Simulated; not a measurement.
# IRb3Be2F8, LDA: a self-consistent calculation at fixed positions

Program: an electronic-structure code (development build), plane waves with its own PAW datasets. The cell is a known structure type with other elements put in, at an estimated volume. It was generated, and needn't be a real material.

## Input

Lengths are in Å, energies in eV and positions fractional. Keys for the starting density, mixing and convergence are left out.

```yaml
crystal:
  lattice:
    - [5.941706, 0.0, 0.0]
    - [-2.970853, 5.145671, 0.0]
    - [0.0, 0.0, 7.733942]
  atoms:
    - { symbol: I, position: [0.0, 0.0, 0.0] }
    - { symbol: Rb, position: [0.0, 0.0, 0.5] }
    - { symbol: Rb, position: [0.3333, 0.6667, 0.145] }
    - { symbol: Rb, position: [0.6667, 0.3333, 0.855] }
    - { symbol: Be, position: [0.3333, 0.6667, 0.743] }
    - { symbol: Be, position: [0.6667, 0.3333, 0.257] }
    - { symbol: F, position: [0.3333, 0.6667, 0.542] }
    - { symbol: F, position: [0.6667, 0.3333, 0.458] }
    - { symbol: F, position: [0.188, 0.812, 0.827] }
    - { symbol: F, position: [0.188, 0.376, 0.827] }
    - { symbol: F, position: [0.624, 0.812, 0.827] }
    - { symbol: F, position: [0.812, 0.188, 0.173] }
    - { symbol: F, position: [0.376, 0.188, 0.173] }
    - { symbol: F, position: [0.812, 0.624, 0.173] }
kpoints:
  mp_grid: { grid: [4, 4, 3], shift: [0.0, 0.0, 0.0] }
magnetization:
  spin_polarized: false
scf:
  occupations: { method: fermi_dirac }
  lower_state_search: "off"
hamiltonian:
  pseudopotentials: { kind: paw }
  xc: lda
basis:
  ecutwfc: 420
```

## Result

- Free energy: -23406.1798 eV per cell, -1671.8700 eV per atom (its zero depends on the PAW datasets)
- Energy extrapolated to zero smearing: -23406.0277 eV per cell
- Valence electrons: 104
- k-points at the start of the run: 17
- Spin: not polarised

Electrons near each atom are the smooth valence density's integral over a sphere (radii in Å: I 1.40, Rb 1.40, Be 1.31, F 0.96). The spheres may overlap, only waves up to 11 Å⁻¹ are summed, and the values aren't ionic charges.

| Atom | Electrons |
|---|---|
| I 1 | 15.06 |
| Rb 2 | 7.40 |
| Rb 3 | 7.46 |
| Rb 4 | 7.46 |
| Be 5 | 4.75 |
| Be 6 | 4.75 |
| F 7 | 6.70 |
| F 8 | 6.70 |
| F 9 | 6.72 |
| F 10 | 6.72 |
| F 11 | 6.72 |
| F 12 | 6.72 |
| F 13 | 6.72 |
| F 14 | 6.72 |

Long-wave Fourier components of the smooth valence density, as its integral over the cell times exp(-iG·r), in electrons:

| h k l | d, Å | Re | Im |
|---|---|---|---|
| 0 0 1 | 7.734 | 22.9 | 0.00 |
| 0 1 0 | 5.146 | 6.72 | 0.00 |
| 1 0 0 | 5.146 | 6.72 | 0.00 |
| 1 -1 0 | 5.146 | 6.70 | 0.00 |
| 0 1 1 | 4.284 | 0.58 | 0.00 |
| 0 1 -1 | 4.284 | 18.9 | 0.00 |
| 1 0 1 | 4.284 | 18.9 | 0.00 |
| 1 0 -1 | 4.284 | 0.58 | 0.00 |
| 1 -1 1 | 4.284 | 0.58 | 0.00 |
| 1 -1 -1 | 4.284 | 18.9 | 0.00 |
| 0 0 2 | 3.867 | 3.14 | 0.00 |
| 0 1 2 | 3.091 | 12.7 | 0.00 |
| 0 1 -2 | 3.091 | 9.29 | 0.00 |
| 1 0 2 | 3.091 | 9.29 | 0.00 |

This state isn't known to be the ground state.
